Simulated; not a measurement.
# Tl3Tb, LDA with spin-orbit coupling: a self-consistent calculation at fixed positions

Program: an electronic-structure code (development build), plane waves with its own PAW datasets. The cell is a known structure type with other elements put in, at an estimated volume. It was generated, and needn't be a real material.

## Input

Lengths are in Å, energies in eV and positions fractional. Keys for the starting density, mixing and convergence are left out.

```yaml
crystal:
  lattice:
    - [4.67314134, 0.0, 0.0]
    - [0.0, 4.67314134, 0.0]
    - [0.0, 0.0, 4.67314134]
  atoms:
    - { symbol: Tl, position: [0.0, 0.5, 0.5] }
    - { symbol: Tl, position: [0.5, 0.0, 0.5] }
    - { symbol: Tl, position: [0.5, 0.5, 0.0] }
    - { symbol: Tb, position: [0.0, 0.0, 0.0], spin: 6, spin_axis: [-0.81872, 0.53988, -0.19551] }
kpoints:
  mp_grid: { grid: [4, 4, 4], shift: [0.0, 0.0, 0.0] }
magnetization:
  noncollinear: true
  spin_orbit: true
scf:
  occupations: { method: cold, width: 0.041 }
hamiltonian:
  pseudopotentials: { kind: paw_fr }
  xc: lda
basis:
  ecutwfc: 420
```

## Result

- Free energy: -43288.2374 eV per cell, -10822.0594 eV per atom (its zero depends on the PAW datasets)
- Energy extrapolated to zero smearing: -43288.2361 eV per cell
- Valence electrons: 58
- k-points at the start of the run: 36
- Spin: spinor wavefunctions
- Total spin moment of the cell: about (-3.3, 3.3, -3.3) μB

Electrons near each atom are the smooth valence density's integral over a sphere (radii in Å: Tl 1.40, Tb 1.40). The spheres may overlap, only waves up to 11 Å⁻¹ are summed, and the values aren't ionic charges. The spin moments are the program's own, under a smooth weight round each atom that overlaps its neighbours', so an atom can show some of a neighbour's spin and they needn't add up to the total.

| Atom | Electrons | Spin moment (x, y, z), μB |
|---|---|---|
| Tl 1 | 11.38 | 0.00, 0.00, 0.00 |
| Tl 2 | 11.38 | 0.00, 0.00, 0.00 |
| Tl 3 | 11.38 | 0.00, 0.00, 0.00 |
| Tb 4 | 16.74 | -3.15, 3.15, -3.16 |

Long-wave Fourier components of the smooth valence density, as its integral over the cell times exp(-iG·r), in electrons:

| h k l | d, Å | Re | Im |
|---|---|---|---|
| 0 0 1 | 4.673 | 5.15 | 0.00 |
| 0 1 0 | 4.673 | 5.15 | 0.00 |
| 1 0 0 | 4.673 | 5.15 | 0.00 |
| 0 1 1 | 3.304 | 4.66 | 0.00 |
| 0 1 -1 | 3.304 | 4.66 | 0.00 |
| 1 0 1 | 3.304 | 4.66 | 0.00 |
| 1 0 -1 | 3.304 | 4.66 | 0.00 |
| 1 1 0 | 3.304 | 4.66 | 0.00 |
| 1 -1 0 | 3.304 | 4.66 | 0.00 |
| 1 1 1 | 2.698 | 28.8 | 0.00 |
| 1 1 -1 | 2.698 | 28.8 | 0.00 |
| 1 -1 1 | 2.698 | 28.8 | 0.00 |
| 1 -1 -1 | 2.698 | 28.8 | 0.00 |
| 0 0 2 | 2.337 | 24.0 | 0.00 |

This state isn't known to be the ground state. An open f shell has many self-consistent states, and a run often ends in a higher one.
